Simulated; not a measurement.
# Co2RbN6Ca7, r2SCAN: a self-consistent calculation at fixed positions

Program: an electronic-structure code (development build), plane waves with its own PAW datasets. The cell is a known structure type with other elements put in, at an estimated volume. It was generated, and needn't be a real material.

## Input

Lengths are in Å, energies in eV and positions fractional. Keys for the starting density, mixing and convergence are left out.

```yaml
crystal:
  lattice:
    - [0.0, 4.568007, 0.0]
    - [5.661469, -2.284004, 0.0]
    - [0.203107, 0.0, -11.188517]
  atoms:
    - { symbol: Co, position: [0.5833, 0.1666, 0.7589] }
    - { symbol: Co, position: [0.4167, 0.8334, 0.2411] }
    - { symbol: Rb, position: [0.0, 0.0, 0.0] }
    - { symbol: "N", position: [0.6755, 0.351, 0.6058] }
    - { symbol: "N", position: [0.3245, 0.649, 0.3942] }
    - { symbol: "N", position: [0.3158, 0.6316, 0.1069] }
    - { symbol: "N", position: [0.6842, 0.3684, 0.8931] }
    - { symbol: Ca, position: [0.2728, 0.5456, 0.8967] }
    - { symbol: Ca, position: [0.7272, 0.4544, 0.1033] }
    - { symbol: Ca, position: [0.5, 0.0, 0.5] }
    - { symbol: Ca, position: [0.8531, 0.7062, 0.7227] }
    - { symbol: Ca, position: [0.1469, 0.2938, 0.2773] }
    - { symbol: "N", position: [0.417, 0.834, 0.7323] }
    - { symbol: "N", position: [0.583, 0.166, 0.2677] }
    - { symbol: Ca, position: [0.2352, 0.4704, 0.5934] }
    - { symbol: Ca, position: [0.7648, 0.5296, 0.4066] }
kpoints:
  mp_grid: { grid: [4, 3, 2], shift: [0.0, 0.0, 0.0] }
magnetization:
  spin_polarized: false
scf:
  occupations: { method: fermi_dirac }
  lower_state_search: "off"
hamiltonian:
  pseudopotentials: { kind: paw }
  xc: r2scan
basis:
  ecutwfc: 500
```

## Result

- Free energy: -28609.0523 eV per cell, -1788.0658 eV per atom (its zero depends on the PAW datasets)
- Energy extrapolated to zero smearing: -28608.8679 eV per cell
- Valence electrons: 143
- k-points at the start of the run: 14
- Spin: not polarised

Electrons near each atom are the smooth valence density's integral over a sphere (radii in Å: Co 1.39, Rb 1.40, N 1.02, Ca 1.40). The spheres may overlap, only waves up to 11 Å⁻¹ are summed, and the values aren't ionic charges.

| Atom | Electrons |
|---|---|
| Co 1 | 17.01 |
| Co 2 | 17.01 |
| Rb 3 | 7.51 |
| N 4 | 4.83 |
| N 5 | 4.83 |
| N 6 | 4.74 |
| N 7 | 4.74 |
| Ca 8 | 8.61 |
| Ca 9 | 8.61 |
| Ca 10 | 8.62 |
| Ca 11 | 8.65 |
| Ca 12 | 8.65 |
| N 13 | 4.79 |
| N 14 | 4.79 |
| Ca 15 | 8.66 |
| Ca 16 | 8.66 |

Long-wave Fourier components of the smooth valence density, as its integral over the cell times exp(-iG·r), in electrons:

| h k l | d, Å | Re | Im |
|---|---|---|---|
| 0 0 1 | 11.188 | -4.30 | 0.00 |
| 0 1 0 | 5.660 | -12.8 | 0.00 |
| 0 0 2 | 5.594 | -25.1 | 0.00 |
| 0 1 1 | 5.088 | 11.3 | 0.00 |
| 0 1 -1 | 5.014 | -11.2 | 0.00 |
| 1 0 0 | 4.236 | -33.3 | 0.00 |
| 1 -1 0 | 4.236 | -33.3 | 0.00 |
| 0 1 2 | 4.016 | -11.5 | 0.00 |
| 1 0 1 | 3.971 | -6.19 | 0.00 |
| 1 -1 -1 | 3.971 | -6.19 | 0.00 |
| 1 0 -1 | 3.953 | 22.5 | 0.00 |
| 1 -1 1 | 3.953 | 22.5 | 0.00 |
| 0 1 -2 | 3.943 | -15.9 | 0.00 |
| 0 0 3 | 3.729 | 0.74 | 0.00 |

This state isn't known to be the ground state.
